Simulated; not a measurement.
# H6Ca2Ni2, r2SCAN: a self-consistent calculation at fixed positions

Program: an electronic-structure code (development build), plane waves with its own PAW datasets. The cell matches entry 1528847 of the Crystallography Open Database, at 0.994 times its volume per atom.

## Input

Lengths are in Å, energies in eV and positions fractional. Keys for the starting density, mixing and convergence are left out.

```yaml
crystal:
  lattice:
    - [3.543797, 3.543797, 0.0]
    - [0.0, 3.543797, 3.543797]
    - [3.543797, 0.0, 3.543797]
  atoms:
    - { symbol: H, position: [0.25, 0.75, 0.25] }
    - { symbol: H, position: [0.75, 0.25, 0.75] }
    - { symbol: H, position: [0.25, 0.25, 0.75] }
    - { symbol: H, position: [0.75, 0.75, 0.25] }
    - { symbol: H, position: [0.25, 0.75, 0.75] }
    - { symbol: H, position: [0.75, 0.25, 0.25] }
    - { symbol: Ca, position: [0.25, 0.25, 0.25] }
    - { symbol: Ca, position: [0.75, 0.75, 0.75] }
    - { symbol: Ni, position: [0.0, 0.0, 0.0] }
    - { symbol: Ni, position: [0.5, 0.5, 0.5] }
kpoints:
  mp_grid: { grid: [5, 5, 5], shift: [0.0, 0.0, 0.0] }
magnetization:
  spin_polarized: true
  magnetic_field: -7.88
scf:
  occupations: { method: fermi_dirac }
hamiltonian:
  pseudopotentials: { kind: paw }
  xc: r2scan
basis:
  ecutwfc: 500
```

## Result

- Free energy: -15434.7600 eV per cell, -1543.4760 eV per atom (its zero depends on the PAW datasets)
- Energy extrapolated to zero smearing: -15434.7256 eV per cell
- Valence electrons: 62
- k-points at the start of the run: 10
- Spin: collinear, with every site's spin moment under 0.01 μB

Electrons near each atom are the smooth valence density's integral over a sphere (radii in Å: H 0.66, Ca 1.40, Ni 1.38). The spheres may overlap, only waves up to 11 Å⁻¹ are summed, and the values aren't ionic charges.

| Atom | Electrons |
|---|---|
| H 1 | 0.69 |
| H 2 | 0.69 |
| H 3 | 0.69 |
| H 4 | 0.69 |
| H 5 | 0.69 |
| H 6 | 0.69 |
| Ca 7 | 8.55 |
| Ca 8 | 8.55 |
| Ni 9 | 17.98 |
| Ni 10 | 17.98 |

Long-wave Fourier components of the smooth valence density, as its integral over the cell times exp(-iG·r), in electrons:

| h k l | d, Å | Re | Im |
|---|---|---|---|
| 0 1 1 | 3.544 | 18.2 | 0.00 |
| 1 0 1 | 3.544 | 18.2 | 0.00 |
| 1 1 0 | 3.544 | 18.2 | 0.00 |
| 0 1 -1 | 2.506 | 33.0 | 0.00 |
| 1 0 -1 | 2.506 | 33.0 | 0.00 |
| 1 1 2 | 2.506 | 33.0 | 0.00 |
| 1 2 1 | 2.506 | 33.0 | 0.00 |
| 1 -1 0 | 2.506 | 33.0 | 0.00 |
| 2 1 1 | 2.506 | 33.0 | 0.00 |
| 0 0 2 | 2.046 | 11.1 | 0.00 |
| 0 2 0 | 2.046 | 11.1 | 0.00 |
| 2 0 0 | 2.046 | 11.1 | 0.00 |
| 2 2 2 | 2.046 | 11.1 | 0.00 |
| 0 2 2 | 1.772 | 26.8 | 0.00 |

This state isn't known to be the ground state.
